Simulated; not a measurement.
# Li2GeTeC6, LC-ωPBE: a self-consistent calculation at fixed positions

Program: an electronic-structure code (development build), plane waves with its own PAW datasets. The cell is a known structure type with other elements put in, at an estimated volume. It was generated, and needn't be a real material.

## Input

Lengths are in Å, energies in eV and positions fractional. Keys for the starting density, mixing and convergence are left out.

```yaml
crystal:
  lattice:
    - [2.497098, 4.325097, 0.0]
    - [-2.497098, 4.325097, 0.0]
    - [0.0, -2.883398, 4.776604]
  atoms:
    - { symbol: Li, position: [0.30167, 0.30167, 0.90501] }
    - { symbol: Li, position: [0.03233, 0.03233, 0.09699] }
    - { symbol: Ge, position: [0.50701, 0.50701, 0.52103] }
    - { symbol: Te, position: [0.82695, 0.82695, 0.48085] }
    - { symbol: C, position: [0.873, 0.617, 0.725] }
    - { symbol: C, position: [0.235, 0.873, 0.725] }
    - { symbol: C, position: [0.617, 0.235, 0.725] }
    - { symbol: C, position: [0.103, 0.455, 0.275] }
    - { symbol: C, position: [0.717, 0.103, 0.275] }
    - { symbol: C, position: [0.455, 0.717, 0.275] }
kpoints:
  mp_grid: { grid: [3, 3, 2], shift: [0, 0, 0] }
magnetization:
  spin_polarized: false
scf:
  occupations: { method: fermi_dirac, width: 0.0565 }
hamiltonian:
  pseudopotentials: { kind: paw }
  xc: lc_wpbe
basis:
  ecutwfc: 420
```

## Result

The hybrid ran on the mesh above. Its free energy and density were then corrected to a 4×4×4 mesh, by adding the change that a PBE run showed between the two meshes.

- Free energy: -13155.0799 eV per cell, -1315.5080 eV per atom (its zero depends on the PAW datasets)
- Valence electrons: 60
- k-points at the start of the run: 10
- Spin: not polarised

Electrons near each atom are the smooth valence density's integral over a sphere (radii in Å: Li 1.40, Ge 1.40, Te 1.40, C 1.06). The spheres may overlap, only waves up to 11 Å⁻¹ are summed, and the values aren't ionic charges.

| Atom | Electrons |
|---|---|
| Li 1 | 3.44 |
| Li 2 | 3.50 |
| Ge 3 | 14.90 |
| Te 4 | 15.91 |
| C 5 | 3.74 |
| C 6 | 3.74 |
| C 7 | 3.75 |
| C 8 | 3.75 |
| C 9 | 3.75 |
| C 10 | 3.74 |

Long-wave Fourier components of the smooth valence density, as its integral over the cell times exp(-iG·r), in electrons:

| h k l | d, Å | Re | Im |
|---|---|---|---|
| 0 0 1 | 4.777 | -23.0 | 0.03 |
| 0 1 0 | 4.141 | -5.19 | 9.52 |
| 1 0 0 | 4.141 | -5.20 | 9.53 |
| 1 1 -1 | 4.141 | -5.21 | -9.54 |
| 1 1 0 | 3.703 | 5.66 | 9.70 |
| 0 1 -1 | 3.703 | 5.65 | -9.69 |
| 1 0 -1 | 3.703 | 5.65 | -9.69 |
| 0 1 1 | 2.759 | 7.16 | -12.0 |
| 1 0 1 | 2.759 | 7.18 | -12.0 |
| 1 1 -2 | 2.759 | 7.16 | 12.0 |
| 1 2 -1 | 2.497 | 14.6 | 0.04 |
| 1 -1 0 | 2.497 | 14.7 | 0.03 |
| 2 1 -1 | 2.497 | 14.7 | -0.03 |
| 0 1 -2 | 2.389 | -3.70 | 4.56 |

This state isn't known to be the ground state.
